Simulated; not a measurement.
# CsF3Pb, a composed functional: a self-consistent calculation at fixed positions

Program: an electronic-structure code (development build), plane waves with its own PAW datasets. The cell is strained, with displaced atoms. It was generated, and needn't be a real material.

## Input

Lengths are in Å, energies in eV and positions fractional. Keys for the starting density, mixing and convergence are left out.

```yaml
crystal:
  lattice:
    - [5.016086, -0.036338, 0.001981]
    - [-0.036338, 4.983948, 0.00607]
    - [0.001981, 0.00607, 4.815819]
  atoms:
    - { symbol: Cs, position: [0.47538, 0.485912, 0.51154] }
    - { symbol: F, position: [0.47894, 0.001794, 0.975067] }
    - { symbol: F, position: [0.045315, 0.485269, 0.974611] }
    - { symbol: F, position: [0.96666, 0.061093, 0.557098] }
    - { symbol: Pb, position: [0.04247, 0.977525, 0.003788] }
kpoints:
  mp_grid: { grid: [2, 2, 2], shift: [0, 0, 0] }
magnetization:
  spin_polarized: false
scf:
  occupations: { method: fermi_dirac }
hamiltonian:
  pseudopotentials: { kind: paw }
  xc: { exchange: pbe, correlation: pbe, exx: { coeff: 0.263 } }
basis:
  ecutwfc: 420
```

## Result

The hybrid ran on the mesh above. Its free energy and density were then corrected to a 4×4×4 mesh, by adding the change that a PBE run showed between the two meshes.

- Free energy: -20010.5783 eV per cell, -4002.1157 eV per atom (its zero depends on the PAW datasets)
- Valence electrons: 44
- k-points at the start of the run: 8
- Spin: not polarised

Electrons near each atom are the smooth valence density's integral over a sphere (radii in Å: Cs 1.40, F 0.96, Pb 1.40). The spheres may overlap, only waves up to 11 Å⁻¹ are summed, and the values aren't ionic charges.

| Atom | Electrons |
|---|---|
| Cs 1 | 6.68 |
| F 2 | 6.72 |
| F 3 | 6.70 |
| F 4 | 6.72 |
| Pb 5 | 11.84 |

Long-wave Fourier components of the smooth valence density, as the integral over the cell of the density times exp(-iG·r), in electrons:

| h k l | d, Å | Re | Im |
|---|---|---|---|
| 1 0 0 | 5.016 | 10.8 | -4.99 |
| 0 1 0 | 4.984 | 10.9 | -2.18 |
| 0 0 1 | 4.816 | 11.7 | 4.47 |
| 1 -1 0 | 3.561 | 5.39 | 1.62 |
| 1 1 0 | 3.510 | 6.38 | -0.67 |
| 1 0 1 | 3.475 | 6.30 | -3.72 |
| 1 0 -1 | 3.472 | 6.44 | -6.71 |
| 0 1 1 | 3.467 | 8.04 | 4.43 |
| 0 1 -1 | 3.459 | 6.09 | 1.66 |
| 1 -1 -1 | 2.865 | -9.28 | -4.56 |
| 1 -1 1 | 2.862 | -12.0 | -4.72 |
| 1 1 1 | 2.840 | -10.8 | -0.07 |
| 1 1 -1 | 2.833 | -11.2 | -0.35 |
| 2 0 0 | 2.508 | 20.6 | -1.85 |

This state isn't known to be the ground state.
